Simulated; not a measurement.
# Mo2Sn4, LDA: a self-consistent calculation at fixed positions

Program: an electronic-structure code (development build), plane waves with its own PAW datasets. The cell is a known structure type with other elements put in, at an estimated volume. It was generated, and needn't be a real material.

## Input

Lengths are in Å, energies in eV and positions fractional. Keys for the starting density, mixing and convergence are left out.

```yaml
crystal:
  lattice:
    - [3.43151421, 0.0, 0.0]
    - [-1.71575711, 2.97178208, 0.0]
    - [0.0, 0.0, 12.71561183]
  atoms:
    - { symbol: Mo, position: [0.0, 0.0, 0.25] }
    - { symbol: Mo, position: [0.0, 0.0, 0.75] }
    - { symbol: Sn, position: [0.3333, 0.6667, 0.118] }
    - { symbol: Sn, position: [0.6666, 0.3333, 0.618] }
    - { symbol: Sn, position: [0.3333, 0.6667, 0.382] }
    - { symbol: Sn, position: [0.6667, 0.3334, 0.882] }
kpoints:
  mp_grid: { grid: [6, 6, 2], shift: [0.0, 0.0, 0.5] }
magnetization:
  spin_polarized: false
scf:
  occupations: { method: fermi_dirac }
hamiltonian:
  pseudopotentials: { kind: paw }
  xc: lda
basis:
  ecutwfc: 420
```

## Result

- Free energy: -33200.2595 eV per cell, -5533.3766 eV per atom (its zero depends on the PAW datasets)
- Energy extrapolated to zero smearing: -33200.1801 eV per cell
- Valence electrons: 84
- k-points at the start of the run: 21
- Spin: not polarised

Electrons near each atom are the smooth valence density's integral over a sphere (radii in Å: Mo 1.40, Sn 1.40). The spheres may overlap, only waves up to 11 Å⁻¹ are summed, and the values aren't ionic charges.

| Atom | Electrons |
|---|---|
| Mo 1 | 13.00 |
| Mo 2 | 13.00 |
| Sn 3 | 12.49 |
| Sn 4 | 12.49 |
| Sn 5 | 12.49 |
| Sn 6 | 12.49 |

Long-wave Fourier components of the smooth valence density, as its integral over the cell times exp(-iG·r), in electrons:

| h k l | d, Å | Re | Im |
|---|---|---|---|
| 0 0 2 | 6.358 | -20.0 | 0.00 |
| 0 0 4 | 3.179 | -17.4 | 0.00 |
| 1 0 0 | 2.972 | -0.65 | 0.00 |
| 0 1 0 | 2.972 | -0.65 | 0.00 |
| 1 -1 0 | 2.972 | -0.66 | -0.01 |
| 1 0 1 | 2.894 | -18.4 | 0.00 |
| 1 0 -1 | 2.894 | 18.4 | 0.00 |
| 0 1 1 | 2.894 | 18.4 | 0.00 |
| 0 1 -1 | 2.894 | -18.4 | 0.00 |
| 1 -1 1 | 2.894 | 18.4 | 0.01 |
| 1 -1 -1 | 2.894 | -18.4 | -0.01 |
| 1 0 2 | 2.692 | -15.0 | 0.00 |
| 1 0 -2 | 2.692 | -14.9 | 0.00 |
| 0 1 2 | 2.692 | -15.0 | 0.00 |

This state isn't known to be the ground state.
